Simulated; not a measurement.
# Ga3LaPd2, PBE: a self-consistent calculation at fixed positions

Program: an electronic-structure code (development build), plane waves with its own PAW datasets. The cell is strained, with displaced atoms. It was generated, and needn't be a real material.

## Input

Lengths are in Å, energies in eV and positions fractional. Keys for the starting density, mixing and convergence are left out.

```yaml
crystal:
  lattice:
    - [5.409765, -0.014673, -0.021242]
    - [-2.71759, 4.77064, -0.107662]
    - [-0.016684, -0.107276, 4.250664]
  atoms:
    - { symbol: Ga, position: [0.53715, 0.000615, 0.504955] }
    - { symbol: Ga, position: [0.488316, 0.493138, 0.46991] }
    - { symbol: Ga, position: [0.961497, 0.492445, 0.509059] }
    - { symbol: La, position: [0.022175, 0.003136, 0.957665] }
    - { symbol: Pd, position: [0.351844, 0.6675, 0.003496] }
    - { symbol: Pd, position: [0.692016, 0.332464, 0.97637] }
kpoints:
  mp_grid: { grid: [4, 4, 4], shift: [0.0, 0.5, 0.5] }
magnetization:
  spin_polarized: false
scf:
  occupations: { method: fermi_dirac }
  lower_state_search: "off"
hamiltonian:
  pseudopotentials: { kind: paw }
  xc: pbe
basis:
  ecutwfc: 420
```

## Result

- Free energy: -31548.9534 eV per cell, -5258.1589 eV per atom (its zero depends on the PAW datasets)
- Energy extrapolated to zero smearing: -31548.9232 eV per cell
- Valence electrons: 86
- k-points at the start of the run: 32
- Spin: not polarised

Electrons near each atom are the smooth valence density's integral over a sphere (radii in Å: Ga 1.40, La 1.40, Pd 1.40). The spheres may overlap, only waves up to 11 Å⁻¹ are summed, and the values aren't ionic charges.

| Atom | Electrons |
|---|---|
| Ga 1 | 12.23 |
| Ga 2 | 12.22 |
| Ga 3 | 12.31 |
| La 4 | 8.22 |
| Pd 5 | 17.42 |
| Pd 6 | 17.51 |

Long-wave Fourier components of the smooth valence density, as its integral over the cell times exp(-iG·r), in electrons:

| h k l | d, Å | Re | Im |
|---|---|---|---|
| 0 1 0 | 4.759 | -18.8 | -1.18 |
| 1 -1 0 | 4.715 | -19.1 | 2.03 |
| 1 0 0 | 4.692 | -18.3 | 5.37 |
| 0 0 1 | 4.247 | 3.08 | 2.43 |
| 0 1 -1 | 3.250 | -0.37 | -1.04 |
| 1 0 -1 | 3.199 | 3.91 | -5.51 |
| 1 -1 1 | 3.184 | 2.62 | -1.70 |
| 1 -1 -1 | 3.128 | -1.18 | 3.23 |
| 1 0 1 | 3.100 | -0.35 | -0.20 |
| 0 1 1 | 3.092 | 3.04 | 2.75 |
| 1 -2 0 | 2.743 | 16.1 | 0.01 |
| 1 1 0 | 2.730 | 16.4 | -2.92 |
| 2 -1 0 | 2.705 | 14.9 | -15.0 |
| 0 2 0 | 2.379 | 16.4 | 1.25 |

This state isn't known to be the ground state.
